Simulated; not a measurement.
# Ho3Sb2, a composed functional: a self-consistent calculation at fixed positions

Program: an electronic-structure code (development build), plane waves with its own PAW datasets. The cell is a known structure type with other elements put in, then strained and with its atoms displaced. It was generated, and needn't be a real material.

## Input

Lengths are in Å, energies in eV and positions fractional. Keys for the starting density, mixing and convergence are left out.

```yaml
crystal:
  lattice:
    - [2.584261, 4.385691, -0.054233]
    - [-2.63661, 4.415915, 0.008753]
    - [-0.099568, -0.041508, 8.023125]
  atoms:
    - { symbol: Ho, position: [0.014793, 0.011776, 0.993398] }
    - { symbol: Sb, position: [0.330103, 0.304435, 0.232551] }
    - { symbol: Sb, position: [0.670999, 0.670133, 0.749486] }
    - { symbol: Ho, position: [0.313512, 0.354191, 0.620667] }
    - { symbol: Ho, position: [0.680484, 0.669719, 0.344964] }
kpoints:
  mp_grid: { grid: [4, 4, 3], shift: [0.0, 0.0, 0.5] }
magnetization:
  spin_polarized: false
scf:
  occupations: { method: fermi_dirac, width: 0.079 }
  lower_state_search: standard
hamiltonian:
  pseudopotentials: { kind: paw }
  xc: { exchange: r2scan, correlation: pbesol }
basis:
  ecutwfc: 500
```

## Result

- Free energy: -47039.1830 eV per cell, -9407.8366 eV per atom (its zero depends on the PAW datasets)
- Energy extrapolated to zero smearing: -47038.7013 eV per cell
- Valence electrons: 93
- k-points at the start of the run: 26
- Spin: not polarised

Electrons near each atom are the smooth valence density's integral over a sphere (radii in Å: Ho 1.40, Sb 1.40). The spheres may overlap, only waves up to 11 Å⁻¹ are summed, and the values aren't ionic charges.

| Atom | Electrons |
|---|---|
| Ho 1 | 18.76 |
| Sb 2 | 13.27 |
| Sb 3 | 13.23 |
| Ho 4 | 18.87 |
| Ho 5 | 18.89 |

Long-wave Fourier components of the smooth valence density, as its integral over the cell times exp(-iG·r), in electrons:

| h k l | d, Å | Re | Im |
|---|---|---|---|
| 0 0 1 | 8.021 | -4.17 | -1.82 |
| 0 1 0 | 4.513 | -11.2 | -0.64 |
| 1 0 0 | 4.466 | -8.12 | -1.77 |
| 1 1 0 | 4.400 | -15.6 | -2.82 |
| 0 0 2 | 4.011 | -10.9 | -2.24 |
| 0 1 1 | 3.960 | 26.9 | -2.28 |
| 1 0 -1 | 3.946 | 20.6 | -2.02 |
| 0 1 -1 | 3.907 | 26.2 | 0.28 |
| 1 1 -1 | 3.875 | 28.1 | -8.70 |
| 1 0 1 | 3.859 | 25.9 | 1.95 |
| 1 1 1 | 3.841 | 22.7 | -0.22 |
| 1 0 -2 | 3.024 | 49.5 | -8.74 |
| 0 1 2 | 3.022 | -0.82 | -1.65 |
| 1 1 -2 | 2.980 | 2.94 | 1.72 |

This state isn't known to be the ground state.
